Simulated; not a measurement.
# Cl8SbI3, a composed functional: a self-consistent calculation at fixed positions

Program: an electronic-structure code (development build), plane waves with its own PAW datasets. The cell is strained, with displaced atoms. It was generated, and needn't be a real material.

## Input

Lengths are in Å, energies in eV and positions fractional. Keys for the starting density, mixing and convergence are left out.

```yaml
crystal:
  lattice:
    - [7.191644, 0.014119, 0.031418]
    - [1.07052, 6.911792, -0.108032]
    - [1.020805, -0.043163, 7.829402]
  atoms:
    - { symbol: Cl, position: [0.486336, 0.260075, 0.924283] }
    - { symbol: Cl, position: [0.494245, 0.779284, 0.071664] }
    - { symbol: Cl, position: [0.822822, 0.227478, 0.509349] }
    - { symbol: Cl, position: [0.147379, 0.772628, 0.502588] }
    - { symbol: Cl, position: [0.709568, 0.71244, 0.436115] }
    - { symbol: Cl, position: [0.266419, 0.308021, 0.565283] }
    - { symbol: Sb, position: [0.997072, 0.492981, 0.486831] }
    - { symbol: I, position: [0.000878, 0.008734, 0.988744] }
    - { symbol: I, position: [0.656716, 0.243118, 0.181605] }
    - { symbol: I, position: [0.341079, 0.768901, 0.829537] }
    - { symbol: Cl, position: [0.087623, 0.461601, 0.212542] }
    - { symbol: Cl, position: [0.882108, 0.552336, 0.804037] }
kpoints:
  mp_grid: { grid: [3, 3, 3], shift: [0.0, 0.5, 0.5] }
magnetization:
  spin_polarized: false
scf:
  occupations: { method: fermi_dirac }
  lower_state_search: "off"
hamiltonian:
  pseudopotentials: { kind: paw }
  xc: { exchange: { slater: 0.58, pbe: 0.42 }, correlation: pbesol }
basis:
  ecutwfc: 420
```

## Result

- Free energy: -36978.9599 eV per cell, -3081.5800 eV per atom (its zero depends on the PAW datasets)
- Energy extrapolated to zero smearing: -36978.9582 eV per cell
- Valence electrons: 122
- k-points at the start of the run: 14
- Spin: not polarised

Electrons near each atom are the smooth valence density's integral over a sphere (radii in Å: Cl 1.28, Sb 1.40, I 1.40). The spheres may overlap, only waves up to 11 Å⁻¹ are summed, and the values aren't ionic charges.

| Atom | Electrons |
|---|---|
| Cl 1 | 6.04 |
| Cl 2 | 6.12 |
| Cl 3 | 6.13 |
| Cl 4 | 6.16 |
| Cl 5 | 6.14 |
| Cl 6 | 6.20 |
| Sb 7 | 13.38 |
| I 8 | 14.95 |
| I 9 | 14.87 |
| I 10 | 14.94 |
| Cl 11 | 6.28 |
| Cl 12 | 6.11 |

Long-wave Fourier components of the smooth valence density, as its integral over the cell times exp(-iG·r), in electrons:

| h k l | d, Å | Re | Im |
|---|---|---|---|
| 0 0 1 | 7.823 | 6.52 | 0.04 |
| 1 0 0 | 7.040 | 13.6 | 0.74 |
| 0 1 0 | 6.909 | -8.51 | -0.78 |
| 1 0 1 | 5.625 | 2.23 | -1.44 |
| 1 1 0 | 5.369 | 12.7 | -1.91 |
| 0 1 -1 | 5.236 | 44.1 | -1.71 |
| 0 1 1 | 5.123 | 7.62 | 2.78 |
| 1 0 -1 | 4.913 | -33.6 | -1.56 |
| 1 1 1 | 4.616 | 40.6 | -0.08 |
| 1 -1 0 | 4.585 | -25.1 | -0.43 |
| 1 1 -1 | 4.259 | 17.1 | -3.74 |
| 1 -1 1 | 4.146 | 10.3 | 2.26 |
| 0 0 2 | 3.912 | 21.1 | 4.76 |
| 1 -1 -1 | 3.789 | 9.67 | -3.83 |

This state isn't known to be the ground state.
